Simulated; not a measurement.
# KO8AuS2, a composed functional: a self-consistent calculation at fixed positions

Program: an electronic-structure code (development build), plane waves with its own PAW datasets. The cell is a known structure type with other elements put in, then strained and with its atoms displaced. It was generated, and needn't be a real material.

## Input

Lengths are in Å, energies in eV and positions fractional. Keys for the starting density, mixing and convergence are left out.

```yaml
crystal:
  lattice:
    - [0.034963, 5.15501, 0.080032]
    - [5.097784, -2.541426, -0.111958]
    - [3.211386, -0.079325, -6.486836]
  atoms:
    - { symbol: K, position: [0.513026, 0.992457, 0.500891] }
    - { symbol: O, position: [0.675226, 0.359511, 0.073688] }
    - { symbol: O, position: [0.327796, 0.641742, 0.924398] }
    - { symbol: Au, position: [0.002381, 0.994628, 0.01308] }
    - { symbol: O, position: [0.368323, 0.237803, 0.785059] }
    - { symbol: O, position: [0.133608, 0.758352, 0.202862] }
    - { symbol: O, position: [0.625412, 0.757799, 0.213254] }
    - { symbol: O, position: [0.851342, 0.230757, 0.799102] }
    - { symbol: S, position: [0.702371, 0.427358, 0.835138] }
    - { symbol: S, position: [0.299398, 0.60351, 0.159309] }
    - { symbol: O, position: [0.865919, 0.718539, 0.672063] }
    - { symbol: O, position: [0.169221, 0.291589, 0.33624] }
kpoints:
  mp_grid: { grid: [4, 4, 3], shift: [0.0, 0.0, 0.0] }
magnetization:
  spin_polarized: false
scf:
  occupations: { method: fermi_dirac }
  lower_state_search: "off"
hamiltonian:
  pseudopotentials: { kind: paw }
  xc: { exchange: r2scan, correlation: pbe }
basis:
  ecutwfc: 500
```

## Result

- Free energy: -21056.7149 eV per cell, -1754.7262 eV per atom (its zero depends on the PAW datasets)
- Energy extrapolated to zero smearing: -21056.7149 eV per cell
- Valence electrons: 88
- k-points at the start of the run: 26
- Spin: not polarised

Electrons near each atom are the smooth valence density's integral over a sphere (radii in Å: K 1.40, O 0.95, Au 1.40, S 1.32). The spheres may overlap, only waves up to 11 Å⁻¹ are summed, and the values aren't ionic charges.

| Atom | Electrons |
|---|---|
| K 1 | 7.80 |
| O 2 | 5.74 |
| O 3 | 5.72 |
| Au 4 | 18.36 |
| O 5 | 5.70 |
| O 6 | 5.96 |
| O 7 | 5.81 |
| O 8 | 5.75 |
| S 9 | 8.15 |
| S 10 | 8.11 |
| O 11 | 5.97 |
| O 12 | 5.83 |

Long-wave Fourier components of the smooth valence density, as its integral over the cell times exp(-iG·r), in electrons:

| h k l | d, Å | Re | Im |
|---|---|---|---|
| 0 0 1 | 6.439 | 24.4 | -1.02 |
| 0 1 1 | 4.924 | 11.7 | -0.05 |
| 0 1 0 | 4.551 | 7.66 | 1.45 |
| 1 0 0 | 4.536 | 6.61 | -0.13 |
| 1 -1 0 | 4.434 | 8.80 | -0.53 |
| 1 -1 -1 | 4.170 | 3.43 | -0.12 |
| 1 0 1 | 4.115 | 3.60 | -0.65 |
| 0 1 2 | 3.483 | 30.9 | -2.38 |
| 1 0 -1 | 3.402 | 18.6 | 0.48 |
| 1 -1 1 | 3.288 | 16.9 | -2.38 |
| 0 0 2 | 3.219 | 0.03 | -1.79 |
| 0 1 -1 | 3.107 | -7.67 | 1.13 |
| 1 -1 -2 | 2.983 | 10.9 | 1.87 |
| 1 0 2 | 2.914 | 10.4 | -2.26 |

This state isn't known to be the ground state.
